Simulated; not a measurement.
# RbNbCl3, r2SCAN with spin-orbit coupling: a self-consistent calculation at fixed positions

Program: an electronic-structure code (development build), plane waves with its own PAW datasets. The cell is a known structure type with other elements put in, at an estimated volume. It was generated, and needn't be a real material.

## Input

Lengths are in Å, energies in eV and positions fractional. Keys for the starting density, mixing and convergence are left out.

```yaml
crystal:
  lattice:
    - [-4.794366, 0.0, 0.0]
    - [0.0, -3.496693, 3.5217]
    - [0.0, 3.496693, 3.5217]
  atoms:
    - { symbol: Rb, position: [0.0, 0.0, 0.0] }
    - { symbol: Nb, position: [0.5, 0.5206, 0.5206], spin: 1, spin_axis: [-1.0, 0.0, 0.0] }
    - { symbol: Cl, position: [0.0, 0.4644, 0.4644] }
    - { symbol: Cl, position: [0.5, 0.9632, 0.4906] }
    - { symbol: Cl, position: [0.5, 0.4906, 0.9632] }
kpoints:
  mp_grid: { grid: [4, 4, 4], shift: [0.5, 0.0, 0.0] }
magnetization:
  noncollinear: true
  spin_orbit: true
scf:
  occupations: { method: gaussian, width: 0.0968 }
hamiltonian:
  pseudopotentials: { kind: paw_fr }
  xc: r2scan
basis:
  ecutwfc: 500
```

## Result

- Free energy: -11088.0782 eV per cell, -2217.6156 eV per atom (its zero depends on the PAW datasets)
- Energy extrapolated to zero smearing: -11088.0782 eV per cell
- Valence electrons: 43
- k-points at the start of the run: 20
- Spin: spinor wavefunctions
- Total spin moment of the cell: about (-3.0, 0.0, 0.0) μB

Electrons near each atom are the smooth valence density's integral over a sphere (radii in Å: Rb 1.40, Nb 1.40, Cl 1.28). The spheres may overlap, only waves up to 11 Å⁻¹ are summed, and the values aren't ionic charges. The spin moments are the program's own, under a smooth weight round each atom that overlaps its neighbours', so an atom can show some of a neighbour's spin and they needn't add up to the total.

| Atom | Electrons | Spin moment (x, y, z), μB |
|---|---|---|
| Rb 1 | 7.46 | -0.01, 0.00, 0.00 |
| Nb 2 | 11.79 | -1.65, 0.00, 0.00 |
| Cl 3 | 6.40 | -0.15, 0.00, 0.00 |
| Cl 4 | 6.46 | -0.18, 0.00, 0.00 |
| Cl 5 | 6.46 | -0.18, 0.00, 0.00 |

Long-wave Fourier components of the smooth valence density, as its integral over the cell times exp(-iG·r), in electrons:

| h k l | d, Å | Re | Im |
|---|---|---|---|
| 0 0 1 | 4.963 | -8.92 | 1.02 |
| 0 1 0 | 4.963 | -8.92 | 1.02 |
| 1 0 0 | 4.794 | -8.84 | 0.00 |
| 0 1 1 | 3.522 | 8.32 | -2.75 |
| 0 1 -1 | 3.497 | 8.74 | 0.00 |
| 1 0 1 | 3.448 | 8.65 | -2.71 |
| 1 0 -1 | 3.448 | 8.65 | 2.71 |
| 1 1 0 | 3.448 | 8.65 | -2.71 |
| 1 -1 0 | 3.448 | 8.65 | 2.71 |
| 1 1 1 | 2.838 | 6.77 | 5.04 |
| 1 -1 -1 | 2.838 | 6.77 | -5.04 |
| 1 1 -1 | 2.825 | 6.96 | 0.00 |
| 1 -1 1 | 2.825 | 6.96 | 0.00 |
| 0 0 2 | 2.481 | 15.4 | 1.14 |

This state isn't known to be the ground state.
